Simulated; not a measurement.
# Ag2Si2Sr, r2SCAN: a self-consistent calculation at fixed positions

Program: an electronic-structure code (development build), plane waves with its own PAW datasets. The cell is a known structure type with other elements put in, at an estimated volume. It was generated, and needn't be a real material.

## Input

Lengths are in Å, energies in eV and positions fractional. Keys for the starting density, mixing and convergence are left out.

```yaml
crystal:
  lattice:
    - [0.0, 4.455647, 0.0]
    - [4.455647, 0.0, 0.0]
    - [2.227824, 2.227824, -5.304342]
  atoms:
    - { symbol: Ag, position: [0.75, 0.25, 0.5] }
    - { symbol: Ag, position: [0.25, 0.75, 0.5] }
    - { symbol: Si, position: [0.379, 0.379, 0.242] }
    - { symbol: Si, position: [0.621, 0.621, 0.758] }
    - { symbol: Sr, position: [0.0, 0.0, 0.0] }
kpoints:
  mp_grid: { grid: [5, 5, 4], shift: [0.5, 0.5, 0.0] }
magnetization:
  spin_polarized: false
scf:
  occupations: { method: cold, width: 0.2463 }
  lower_state_search: "off"
hamiltonian:
  pseudopotentials: { kind: paw }
  xc: r2scan
basis:
  ecutwfc: 500
```

## Result

- Free energy: -20042.5522 eV per cell, -4008.5104 eV per atom (its zero depends on the PAW datasets)
- Energy extrapolated to zero smearing: -20042.5500 eV per cell
- Valence electrons: 56
- k-points at the start of the run: 33
- Spin: not polarised

Electrons near each atom are the smooth valence density's integral over a sphere (radii in Å: Ag 1.40, Si 1.40, Sr 1.40). The spheres may overlap, only waves up to 11 Å⁻¹ are summed, and the values aren't ionic charges.

| Atom | Electrons |
|---|---|
| Ag 1 | 18.20 |
| Ag 2 | 18.20 |
| Si 3 | 3.27 |
| Si 4 | 3.27 |
| Sr 5 | 8.03 |

Long-wave Fourier components of the smooth valence density, as its integral over the cell times exp(-iG·r), in electrons:

| h k l | d, Å | Re | Im |
|---|---|---|---|
| 0 0 1 | 5.304 | -25.3 | 0.00 |
| 0 1 0 | 4.108 | 3.27 | 0.00 |
| 0 1 1 | 4.108 | 3.27 | 0.00 |
| 1 0 0 | 4.108 | 3.27 | 0.00 |
| 1 0 1 | 4.108 | 3.27 | 0.00 |
| 1 -1 0 | 3.151 | -18.9 | 0.00 |
| 1 1 1 | 3.151 | -18.9 | 0.00 |
| 0 1 2 | 2.770 | 5.18 | 0.00 |
| 1 0 2 | 2.770 | 5.18 | 0.00 |
| 0 1 -1 | 2.770 | 5.19 | 0.00 |
| 1 0 -1 | 2.770 | 5.19 | 0.00 |
| 1 1 2 | 2.709 | 27.4 | 0.00 |
| 1 -1 1 | 2.709 | 27.4 | 0.00 |
| 1 -1 -1 | 2.709 | 27.4 | 0.00 |

This state isn't known to be the ground state.
